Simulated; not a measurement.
# Re2O12Ba4Ca2, a composed functional: a self-consistent calculation at fixed positions

Program: an electronic-structure code (development build), plane waves with its own PAW datasets. The cell is disordered. It was generated, and needn't be a real material.

## Input

Lengths are in Å, energies in eV and positions fractional. Keys for the starting density, mixing and convergence are left out.

```yaml
crystal:
  lattice:
    - [7.254529, 0.785445, -1.32338]
    - [0.647403, 5.823976, 1.153923]
    - [-0.781642, 0.17541, 7.275279]
  atoms:
    - { symbol: Re, position: [0.906246, 0.457611, 0.9884] }
    - { symbol: Re, position: [0.076714, 0.821636, 0.98375] }
    - { symbol: O, position: [0.559366, 0.726315, 0.344891] }
    - { symbol: O, position: [0.325005, 0.804108, 0.221672] }
    - { symbol: O, position: [0.919795, 0.572312, 0.693116] }
    - { symbol: O, position: [0.037434, 0.309276, 0.690334] }
    - { symbol: O, position: [0.464669, 0.962329, 0.425785] }
    - { symbol: O, position: [0.425147, 0.249168, 0.410295] }
    - { symbol: O, position: [0.502821, 0.939982, 0.677264] }
    - { symbol: O, position: [0.180106, 0.470101, 0.795956] }
    - { symbol: O, position: [0.558731, 0.437909, 0.367469] }
    - { symbol: O, position: [0.734526, 0.427626, 0.70723] }
    - { symbol: O, position: [0.196485, 0.46401, 0.263364] }
    - { symbol: O, position: [0.775779, 0.845044, 0.957721] }
    - { symbol: Ba, position: [0.494746, 0.622338, 0.016169] }
    - { symbol: Ba, position: [0.784407, 0.059896, 0.583634] }
    - { symbol: Ba, position: [0.900317, 0.66952, 0.331335] }
    - { symbol: Ba, position: [0.369329, 0.586636, 0.564973] }
    - { symbol: Ca, position: [0.164195, 0.13734, 0.480452] }
    - { symbol: Ca, position: [0.293855, 0.197079, 0.100462] }
kpoints:
  mp_grid: { grid: [3, 3, 3], shift: [0.0, 0.5, 0.5] }
magnetization:
  spin_polarized: false
scf:
  occupations: { method: fermi_dirac }
  lower_state_search: "off"
hamiltonian:
  pseudopotentials: { kind: paw }
  xc: { exchange: { slater: 0.55, pbe: 0.45 }, correlation: lyp }
basis:
  ecutwfc: 420
```

## Result

- Free energy: -54814.2918 eV per cell, -2740.7146 eV per atom (its zero depends on the PAW datasets)
- Energy extrapolated to zero smearing: -54814.0938 eV per cell
- Valence electrons: 162
- k-points at the start of the run: 14
- Spin: not polarised

Electrons near each atom are the smooth valence density's integral over a sphere (radii in Å: Re 1.40, O 0.95, Ba 1.40, Ca 1.40). The spheres may overlap, only waves up to 11 Å⁻¹ are summed, and the values aren't ionic charges.

| Atom | Electrons |
|---|---|
| Re 1 | 13.47 |
| Re 2 | 13.48 |
| O 3 | 5.61 |
| O 4 | 5.67 |
| O 5 | 5.54 |
| O 6 | 5.55 |
| O 7 | 5.57 |
| O 8 | 5.65 |
| O 9 | 5.49 |
| O 10 | 5.54 |
| O 11 | 5.61 |
| O 12 | 5.53 |
| O 13 | 5.60 |
| O 14 | 5.53 |
| Ba 15 | 7.57 |
| Ba 16 | 7.56 |
| Ba 17 | 7.59 |
| Ba 18 | 7.62 |
| Ca 19 | 8.70 |
| Ca 20 | 8.83 |

Long-wave Fourier components of the smooth valence density, as the integral over the cell of the density times exp(-iG·r), in electrons:

| h k l | d, Å | Re | Im |
|---|---|---|---|
| 1 0 0 | 6.901 | 5.31 | -10.7 |
| 0 0 1 | 6.772 | -2.58 | -1.98 |
| 1 0 -1 | 5.891 | 39.5 | -16.9 |
| 0 1 0 | 5.667 | -19.9 | 9.81 |
| 0 1 1 | 5.062 | -3.23 | 12.4 |
| 1 1 0 | 5.029 | -19.5 | -9.32 |
| 1 0 1 | 4.197 | 8.05 | 17.2 |
| 1 -1 -1 | 4.129 | 5.71 | 1.38 |
| 1 1 -1 | 4.040 | 0.28 | 3.71 |
| 1 1 1 | 4.036 | 1.73 | 1.54 |
| 1 -1 0 | 3.930 | -2.00 | -2.38 |
| 0 1 -1 | 3.867 | -13.3 | 17.5 |
| 2 0 -1 | 3.584 | -7.97 | 1.40 |
| 1 0 -2 | 3.530 | 7.90 | 5.98 |

This state isn't known to be the ground state.
